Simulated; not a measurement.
# Sr2O4, a composed functional: a self-consistent calculation at fixed positions

Program: an electronic-structure code (development build), plane waves with its own PAW datasets. The cell is a known structure type with other elements put in, then strained and with its atoms displaced. It was generated, and needn't be a real material.

## Input

Lengths are in Å, energies in eV and positions fractional. Keys for the starting density, mixing and convergence are left out.

```yaml
crystal:
  lattice:
    - [0.05335, 3.324923, 0.029682]
    - [3.680932, 0.059763, -0.010367]
    - [1.883906, 1.638574, -6.031738]
  atoms:
    - { symbol: Sr, position: [0.342595, 0.358256, 0.295276] }
    - { symbol: Sr, position: [0.656774, 0.64308, 0.715743] }
    - { symbol: O, position: [0.011695, 0.997493, 0.000551] }
    - { symbol: O, position: [0.004604, 0.492037, 0.994128] }
    - { symbol: O, position: [0.166207, 0.15773, 0.679446] }
    - { symbol: O, position: [0.829724, 0.839677, 0.320732] }
kpoints:
  mp_grid: { grid: [4, 4, 2], shift: [0, 0, 0] }
magnetization:
  spin_polarized: false
scf:
  occupations: { method: fermi_dirac, width: 0.1069 }
hamiltonian:
  pseudopotentials: { kind: paw }
  xc: { preset: r2scan0, exx: 0.27 }
basis:
  ecutwfc: 500
```

## Result

The hybrid ran on the mesh above. Its free energy and density were then corrected to a 6×5×3 mesh, by adding the change that an r2SCAN run showed between the two meshes.

- Free energy: -9379.6449 eV per cell, -1563.2741 eV per atom (its zero depends on the PAW datasets)
- Valence electrons: 44
- k-points at the start of the run: 20
- Spin: not polarised

Electrons near each atom are the smooth valence density's integral over a sphere (radii in Å: Sr 1.40, O 0.95). The spheres may overlap, only waves up to 11 Å⁻¹ are summed, and the values aren't ionic charges.

| Atom | Electrons |
|---|---|
| Sr 1 | 8.25 |
| Sr 2 | 8.28 |
| O 3 | 5.31 |
| O 4 | 5.52 |
| O 5 | 5.68 |
| O 6 | 5.67 |

Long-wave Fourier components of the smooth valence density, as its integral over the cell times exp(-iG·r), in electrons:

| h k l | d, Å | Re | Im |
|---|---|---|---|
| 0 0 1 | 6.041 | 2.22 | 0.33 |
| 0 1 1 | 3.526 | -1.59 | -0.06 |
| 0 1 0 | 3.514 | -1.74 | -0.08 |
| 1 0 0 | 3.219 | 7.96 | -0.40 |
| 1 0 1 | 3.190 | 7.52 | -0.01 |
| 0 0 2 | 3.020 | -5.51 | 0.86 |
| 0 1 2 | 2.724 | -0.99 | -1.09 |
| 0 1 -1 | 2.708 | -1.11 | 0.19 |
| 1 0 -1 | 2.586 | 6.69 | -0.36 |
| 1 0 2 | 2.541 | 6.13 | -0.66 |
| 1 1 1 | 2.507 | 15.0 | -0.54 |
| 1 -1 0 | 2.428 | 14.3 | 0.04 |
| 1 1 0 | 2.323 | -5.59 | -0.33 |
| 1 1 2 | 2.308 | -4.23 | -0.51 |

This state isn't known to be the ground state.
